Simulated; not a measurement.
# Co3Pd2Sb2, r2SCAN with spin-orbit coupling: a self-consistent calculation at fixed positions

Program: an electronic-structure code (development build), plane waves with its own PAW datasets. The cell is a known structure type with other elements put in, then strained and with its atoms displaced. It was generated, and needn't be a real material.

## Input

Lengths are in Å, energies in eV and positions fractional. Keys for the starting density, mixing and convergence are left out.

```yaml
crystal:
  lattice:
    - [2.71673, 4.614005, -0.008939]
    - [-2.601328, 4.547378, 0.12823]
    - [-0.150504, -2.997537, 4.157876]
  atoms:
    - { symbol: Co, position: [0.045678, 0.984153, 0.529459], spin: 3, spin_axis: [-0.02935, -0.58455, 0.81083] }
    - { symbol: Co, position: [0.534515, 0.988768, 0.555076], spin: 3, spin_axis: [-0.02935, -0.58455, 0.81083] }
    - { symbol: Co, position: [0.005178, 0.520204, 0.512824], spin: 3, spin_axis: [-0.02935, -0.58455, 0.81083] }
    - { symbol: Pd, position: [0.299004, 0.311527, 0.875043], spin: 1, spin_axis: [-0.02935, -0.58455, 0.81083] }
    - { symbol: Pd, position: [0.708548, 0.729343, 0.168586], spin: 1, spin_axis: [-0.02935, -0.58455, 0.81083] }
    - { symbol: Sb, position: [0.528697, 0.520739, 0.508868] }
    - { symbol: Sb, position: [0.999224, 0.040328, 0.03575] }
kpoints:
  mp_grid: { grid: [4, 4, 4], shift: [0.0, 0.5, 0.0] }
magnetization:
  noncollinear: true
  spin_orbit: true
scf:
  occupations: { method: gaussian, width: 0.1054 }
hamiltonian:
  pseudopotentials: { kind: paw_fr }
  xc: r2scan
basis:
  ecutwfc: 500
```

## Result

- Free energy: -42317.3506 eV per cell, -6045.3358 eV per atom (its zero depends on the PAW datasets)
- Energy extrapolated to zero smearing: -42317.3360 eV per cell
- Valence electrons: 117
- k-points at the start of the run: 64
- Spin: spinor wavefunctions
- Total spin moment of the cell: about (-0.1, -2.6, 3.6) μB

Electrons near each atom are the smooth valence density's integral over a sphere (radii in Å: Co 1.39, Pd 1.40, Sb 1.40). The spheres may overlap, only waves up to 11 Å⁻¹ are summed, and the values aren't ionic charges. The spin moments are the program's own, under a smooth weight round each atom that overlaps its neighbours', so an atom can show some of a neighbour's spin and they needn't add up to the total.

| Atom | Electrons | Spin moment (x, y, z), μB |
|---|---|---|
| Co 1 | 17.38 | -0.04, -0.73, 1.02 |
| Co 2 | 17.68 | -0.04, -0.69, 0.96 |
| Co 3 | 18.03 | -0.04, -0.90, 1.25 |
| Pd 4 | 18.06 | -0.01, -0.18, 0.25 |
| Pd 5 | 18.04 | -0.01, -0.19, 0.26 |
| Sb 6 | 13.37 | 0.00, 0.01, -0.02 |
| Sb 7 | 13.31 | 0.00, 0.01, -0.01 |

Long-wave Fourier components of the smooth valence density, as its integral over the cell times exp(-iG·r), in electrons:

| h k l | d, Å | Re | Im |
|---|---|---|---|
| 0 1 0 | 4.355 | 7.06 | 3.92 |
| 1 0 0 | 4.314 | 6.38 | 0.82 |
| 1 1 -1 | 4.265 | 11.5 | 4.39 |
| 0 0 1 | 4.192 | -25.4 | 4.52 |
| 1 0 -1 | 3.797 | -18.6 | 0.78 |
| 1 1 0 | 3.751 | -16.7 | -0.60 |
| 0 1 -1 | 3.584 | -16.2 | -11.3 |
| 2 1 -1 | 2.677 | 24.6 | -2.03 |
| 0 1 1 | 2.660 | 15.8 | -6.78 |
| 1 -1 0 | 2.656 | 24.3 | 1.61 |
| 1 2 -1 | 2.617 | 23.2 | -3.59 |
| 1 0 1 | 2.566 | 14.9 | -5.08 |
| 1 1 -2 | 2.559 | 19.7 | -2.18 |
| 1 -1 -1 | 2.299 | 20.1 | 10.3 |

This state isn't known to be the ground state.
